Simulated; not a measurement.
# Cl6Ru2, revPBE: a self-consistent calculation at fixed positions

Program: an electronic-structure code (development build), plane waves with its own PAW datasets. The cell is strained, with displaced atoms. It was generated, and needn't be a real material. It carries a charge of +1 e.

## Input

Lengths are in Å, energies in eV and positions fractional. Keys for the starting density, mixing and convergence are left out.

```yaml
crystal:
  lattice:
    - [6.159434, 0.034638, 0.000439]
    - [-3.04972, 5.305012, -0.022272]
    - [0.000405, -0.023502, 5.674281]
  atoms:
    - { symbol: Cl, position: [0.326035, 0.006272, 0.230501] }
    - { symbol: Cl, position: [0.297952, 0.312139, 0.753931] }
    - { symbol: Cl, position: [0.010146, 0.336579, 0.257119] }
    - { symbol: Cl, position: [0.688961, 0.011397, 0.76322] }
    - { symbol: Cl, position: [0.709243, 0.695792, 0.254043] }
    - { symbol: Cl, position: [0.007562, 0.692201, 0.751825] }
    - { symbol: Ru, position: [0.022518, 0.014858, 0.012424], spin: 2, spin_axis: [-0.21726, 0.80339, 0.55441] }
    - { symbol: Ru, position: [0.006912, 0.994713, 0.483297], spin: 2, spin_axis: [-0.1909, -0.68863, 0.69953] }
kpoints:
  mp_grid: { grid: [4, 4, 3], shift: [0.5, 0.5, 0.0] }
magnetization:
  noncollinear: true
  spin_orbit: false
scf:
  occupations: { method: fermi_dirac }
hamiltonian:
  pseudopotentials: { kind: paw }
  xc: revpbe
total_charge: 1
basis:
  ecutwfc: 420
```

## Result

- Free energy: -18269.9850 eV per cell, -2283.7481 eV per atom (its zero depends on the PAW datasets)
- Energy extrapolated to zero smearing: -18269.8569 eV per cell
- Valence electrons: 73
- k-points at the start of the run: 24
- Spin: spinor wavefunctions
- Total spin moment of the cell: about (0.0, 0.0, 0.0) μB

Electrons near each atom are the smooth valence density's integral over a sphere (radii in Å: Cl 1.28, Ru 1.40). The spheres may overlap, only waves up to 11 Å⁻¹ are summed, and the values aren't ionic charges. The spin moments are the program's own, under a smooth weight round each atom that overlaps its neighbours', so an atom can show some of a neighbour's spin and they needn't add up to the total.

| Atom | Electrons | Spin moment (x, y, z), μB |
|---|---|---|
| Cl 1 | 6.20 | 0.00, 0.00, 0.00 |
| Cl 2 | 6.19 | 0.00, 0.00, 0.00 |
| Cl 3 | 6.12 | 0.00, 0.00, 0.00 |
| Cl 4 | 6.09 | 0.00, 0.00, 0.00 |
| Cl 5 | 6.22 | 0.00, 0.00, 0.00 |
| Cl 6 | 6.14 | 0.00, 0.00, 0.00 |
| Ru 7 | 15.13 | 0.00, 0.00, 0.01 |
| Ru 8 | 15.04 | 0.00, 0.00, 0.01 |

Long-wave Fourier components of the smooth valence density, as the integral over the cell of the density times exp(-iG·r), in electrons:

| h k l | d, Å | Re | Im |
|---|---|---|---|
| 0 0 1 | 5.674 | 1.01 | -2.41 |
| 1 0 0 | 5.357 | 29.8 | -2.75 |
| 0 1 0 | 5.322 | 28.7 | -0.89 |
| 1 -1 0 | 5.305 | 27.8 | -1.78 |
| 1 0 -1 | 3.903 | -0.86 | 0.49 |
| 0 1 -1 | 3.898 | 0.57 | 0.08 |
| 1 0 1 | 3.888 | -0.38 | -3.44 |
| 1 -1 1 | 3.884 | -1.14 | -1.98 |
| 1 -1 -1 | 3.867 | 0.60 | 1.88 |
| 0 1 1 | 3.866 | 1.42 | -3.04 |
| 1 1 0 | 3.089 | 7.64 | -1.36 |
| 2 -1 0 | 3.080 | 10.4 | -2.79 |
| 1 -2 0 | 3.059 | 8.82 | -1.48 |
| 0 0 2 | 2.837 | -1.20 | 0.93 |

This state isn't known to be the ground state.
